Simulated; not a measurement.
# Br8Ti2, PBE: a self-consistent calculation at fixed positions

Program: an electronic-structure code (development build), plane waves with its own PAW datasets. The cell is a known structure type with other elements put in, at an estimated volume. It was generated, and needn't be a real material.

## Input

Lengths are in Å, energies in eV and positions fractional. Keys for the starting density, mixing and convergence are left out.

```yaml
crystal:
  lattice:
    - [6.001696, 3.666492, 0.0]
    - [6.001696, -3.666492, 0.0]
    - [0.07066, 0.0, -6.228323]
  atoms:
    - { symbol: Br, position: [0.25769, 0.99429, 0.6023] }
    - { symbol: Br, position: [0.00571, 0.74231, 0.8977] }
    - { symbol: Br, position: [0.74231, 0.00571, 0.3977] }
    - { symbol: Br, position: [0.99429, 0.25769, 0.1023] }
    - { symbol: Br, position: [0.49573, 0.27109, 0.92442] }
    - { symbol: Br, position: [0.72891, 0.50427, 0.57558] }
    - { symbol: Br, position: [0.50427, 0.72891, 0.07558] }
    - { symbol: Br, position: [0.27109, 0.49573, 0.42442] }
    - { symbol: Ti, position: [0.3392, 0.6608, 0.75] }
    - { symbol: Ti, position: [0.6608, 0.3392, 0.25] }
kpoints:
  mp_grid: { grid: [3, 3, 3], shift: [0.5, 0.5, 0.0] }
magnetization:
  spin_polarized: false
scf:
  occupations: { method: fermi_dirac }
  lower_state_search: "off"
hamiltonian:
  pseudopotentials: { kind: paw }
  xc: pbe
basis:
  ecutwfc: 420
```

## Result

- Free energy: -27276.1726 eV per cell, -2727.6173 eV per atom (its zero depends on the PAW datasets)
- Energy extrapolated to zero smearing: -27276.1724 eV per cell
- Valence electrons: 80
- k-points at the start of the run: 10
- Spin: not polarised

Electrons near each atom are the smooth valence density's integral over a sphere (radii in Å: Br 1.40, Ti 1.40). The spheres may overlap, only waves up to 11 Å⁻¹ are summed, and the values aren't ionic charges.

| Atom | Electrons |
|---|---|
| Br 1 | 6.09 |
| Br 2 | 6.09 |
| Br 3 | 6.09 |
| Br 4 | 6.09 |
| Br 5 | 6.12 |
| Br 6 | 6.12 |
| Br 7 | 6.12 |
| Br 8 | 6.12 |
| Ti 9 | 11.06 |
| Ti 10 | 11.06 |

Long-wave Fourier components of the smooth valence density, as the integral over the cell of the density times exp(-iG·r), in electrons:

| h k l | d, Å | Re | Im |
|---|---|---|---|
| 0 1 0 | 6.258 | -12.9 | 0.00 |
| 1 0 0 | 6.258 | -12.9 | 0.00 |
| 1 1 0 | 6.001 | 22.5 | 0.00 |
| 0 1 1 | 4.428 | -17.8 | 0.00 |
| 1 0 1 | 4.428 | 17.8 | 0.00 |
| 0 1 -1 | 4.401 | 16.4 | 0.00 |
| 1 0 -1 | 4.401 | -16.4 | 0.00 |
| 1 -1 0 | 3.667 | -6.21 | 0.00 |
| 1 2 0 | 3.512 | -8.98 | 0.00 |
| 2 1 0 | 3.512 | -8.98 | 0.00 |
| 1 -1 1 | 3.160 | -0.39 | 0.00 |
| 1 -1 -1 | 3.160 | 0.39 | 0.00 |
| 0 2 0 | 3.129 | -6.25 | 0.00 |
| 2 0 0 | 3.129 | -6.25 | 0.00 |

This state isn't known to be the ground state.
